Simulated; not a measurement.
# F12Cd2Sn2, r2SCAN: a self-consistent calculation at fixed positions

Program: an electronic-structure code (development build), plane waves with its own PAW datasets. The cell is a slab in vacuum. It was generated, and needn't be a real material.

## Input

Lengths are in Å, energies in eV and positions fractional. Keys for the starting density, mixing and convergence are left out.

```yaml
crystal:
  lattice:
    - [5.32655, 0.0, 0.0]
    - [-2.711872, -4.680124, 0.0]
    - [0.0, 0.0, 25.45158732]
  atoms:
    - { symbol: F, position: [0.08221, 0.277498, 0.38581611] }
    - { symbol: F, position: [0.376112, 0.909809, 0.56870145] }
    - { symbol: F, position: [0.305945, 0.891614, 0.38387454] }
    - { symbol: F, position: [0.603144, 0.510869, 0.56942184] }
    - { symbol: F, position: [0.683721, 0.672983, 0.38861902] }
    - { symbol: F, position: [0.972035, 0.295179, 0.57028913] }
    - { symbol: F, position: [0.27475, 0.256213, 0.47639001] }
    - { symbol: F, position: [0.569242, 0.907141, 0.66400722] }
    - { symbol: F, position: [0.080554, 0.671726, 0.47852818] }
    - { symbol: F, position: [0.367638, 0.302, 0.66186089] }
    - { symbol: F, position: [0.682478, 0.867847, 0.47734855] }
    - { symbol: F, position: [0.956884, 0.494063, 0.66603262] }
    - { symbol: Cd, position: [0.696448, 0.281098, 0.43091424] }
    - { symbol: Cd, position: [0.978648, 0.911004, 0.61773984] }
    - { symbol: Sn, position: [0.029234, 0.960213, 0.33396738] }
    - { symbol: Sn, position: [0.319578, 0.575311, 0.52562871] }
kpoints:
  mp_grid: { grid: [4, 4, 1], shift: [0.5, 0.0, 0.0] }
magnetization:
  spin_polarized: false
scf:
  occupations: { method: fermi_dirac }
  lower_state_search: "off"
hamiltonian:
  pseudopotentials: { kind: paw }
  xc: r2scan
efield:
  axis: 3
  dipole_correction: true
  amplitude: 0.012
basis:
  ecutwfc: 500
```

## Result

- Free energy: -38325.5415 eV per cell, -2395.3463 eV per atom (its zero depends on the PAW datasets)
- Energy extrapolated to zero smearing: -38325.3357 eV per cell
- Valence electrons: 152
- k-points at the start of the run: 8
- Spin: not polarised

Electrons near each atom are the smooth valence density's integral over a sphere (radii in Å: F 0.96, Cd 1.40, Sn 1.40). The spheres may overlap, only waves up to 11 Å⁻¹ are summed, and the values aren't ionic charges.

| Atom | Electrons |
|---|---|
| F 1 | 6.70 |
| F 2 | 6.70 |
| F 3 | 6.68 |
| F 4 | 6.69 |
| F 5 | 6.66 |
| F 6 | 6.69 |
| F 7 | 6.70 |
| F 8 | 6.41 |
| F 9 | 6.71 |
| F 10 | 6.43 |
| F 11 | 6.66 |
| F 12 | 6.40 |
| Cd 13 | 18.26 |
| Cd 14 | 18.22 |
| Sn 15 | 12.08 |
| Sn 16 | 12.42 |

Long-wave Fourier components of the smooth valence density, as its integral over the cell times exp(-iG·r), in electrons:

| h k l | d, Å | Re | Im |
|---|---|---|---|
| 0 0 1 | 25.452 | -120 | 5.47 |
| 0 0 2 | 12.726 | 46.8 | -4.81 |
| 0 0 3 | 8.484 | 15.4 | -2.48 |
| 0 0 4 | 6.363 | -34.0 | 10.3 |
| 0 0 5 | 5.090 | 16.9 | -11.3 |
| 0 1 0 | 4.680 | 7.82 | 2.41 |
| 1 -1 0 | 4.650 | 9.22 | -2.79 |
| 1 0 0 | 4.609 | 12.2 | -0.50 |
| 0 1 1 | 4.603 | -5.92 | -5.32 |
| 0 1 -1 | 4.603 | 3.97 | 3.52 |
| 1 -1 1 | 4.574 | -7.65 | -0.20 |
| 1 -1 -1 | 4.574 | 0.87 | -0.69 |
| 1 0 1 | 4.535 | -3.23 | -1.59 |
| 1 0 -1 | 4.535 | -7.14 | 2.35 |

This state isn't known to be the ground state.
